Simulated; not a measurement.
# Cr4Pd2O8, r2SCAN: a self-consistent calculation at fixed positions

Program: an electronic-structure code (development build), plane waves with its own PAW datasets. The cell is a known structure type with other elements put in, at an estimated volume. It was generated, and needn't be a real material.

## Input

Lengths are in Å, energies in eV and positions fractional. Keys for the starting density, mixing and convergence are left out.

```yaml
crystal:
  lattice:
    - [0.0, 4.17479579, 4.17479579]
    - [4.17479579, 0.0, 4.17479579]
    - [4.17479579, 4.17479579, 0.0]
  atoms:
    - { symbol: Cr, position: [0.5, 0.5, 0.5] }
    - { symbol: Cr, position: [0.0, 0.5, 0.5] }
    - { symbol: Cr, position: [0.5, 0.5, 0.0] }
    - { symbol: Cr, position: [0.5, 0.0, 0.5] }
    - { symbol: Pd, position: [0.875, 0.875, 0.875] }
    - { symbol: Pd, position: [0.125, 0.125, 0.125] }
    - { symbol: O, position: [0.25, 0.25, 0.25] }
    - { symbol: O, position: [0.25, 0.75, 0.75] }
    - { symbol: O, position: [0.25, 0.25, 0.75] }
    - { symbol: O, position: [0.75, 0.25, 0.75] }
    - { symbol: O, position: [0.75, 0.25, 0.25] }
    - { symbol: O, position: [0.75, 0.75, 0.75] }
    - { symbol: O, position: [0.25, 0.75, 0.25] }
    - { symbol: O, position: [0.75, 0.75, 0.25] }
kpoints:
  mp_grid: { grid: [4, 4, 4], shift: [0.0, 0.0, 0.0] }
magnetization:
  spin_polarized: false
scf:
  occupations: { method: gaussian, width: 0.0174 }
  lower_state_search: "off"
hamiltonian:
  pseudopotentials: { kind: paw }
  xc: r2scan
basis:
  ecutwfc: 500
```

## Result

- Free energy: -32039.4736 eV per cell, -2288.5338 eV per atom (its zero depends on the PAW datasets)
- Energy extrapolated to zero smearing: -32039.4728 eV per cell
- Valence electrons: 140
- k-points at the start of the run: 8
- Spin: not polarised

Electrons near each atom are the smooth valence density's integral over a sphere (radii in Å: Cr 1.40, Pd 1.40, O 0.95). The spheres may overlap, only waves up to 11 Å⁻¹ are summed, and the values aren't ionic charges.

| Atom | Electrons |
|---|---|
| Cr 1 | 13.61 |
| Cr 2 | 13.61 |
| Cr 3 | 13.61 |
| Cr 4 | 13.61 |
| Pd 5 | 18.81 |
| Pd 6 | 18.81 |
| O 7 | 5.79 |
| O 8 | 5.79 |
| O 9 | 5.79 |
| O 10 | 5.79 |
| O 11 | 5.79 |
| O 12 | 5.79 |
| O 13 | 5.79 |
| O 14 | 5.79 |

Long-wave Fourier components of the smooth valence density, as its integral over the cell times exp(-iG·r), in electrons:

| h k l | d, Å | Re | Im |
|---|---|---|---|
| 0 0 1 | 4.821 | -2.26 | 0.00 |
| 0 1 0 | 4.821 | -2.26 | 0.00 |
| 1 0 0 | 4.821 | -2.26 | 0.00 |
| 1 1 1 | 4.821 | 2.26 | 0.00 |
| 0 1 -1 | 2.952 | 22.7 | 0.00 |
| 1 0 -1 | 2.952 | 22.7 | 0.00 |
| 1 1 2 | 2.952 | -22.7 | 0.00 |
| 1 2 1 | 2.952 | -22.7 | 0.00 |
| 1 -1 0 | 2.952 | 22.7 | 0.00 |
| 2 1 1 | 2.952 | -22.7 | 0.00 |
| 0 1 2 | 2.518 | -30.4 | 0.00 |
| 0 2 1 | 2.518 | -30.4 | 0.00 |
| 1 0 2 | 2.518 | -30.4 | 0.00 |
| 1 1 -1 | 2.518 | 30.4 | 0.00 |

This state isn't known to be the ground state.
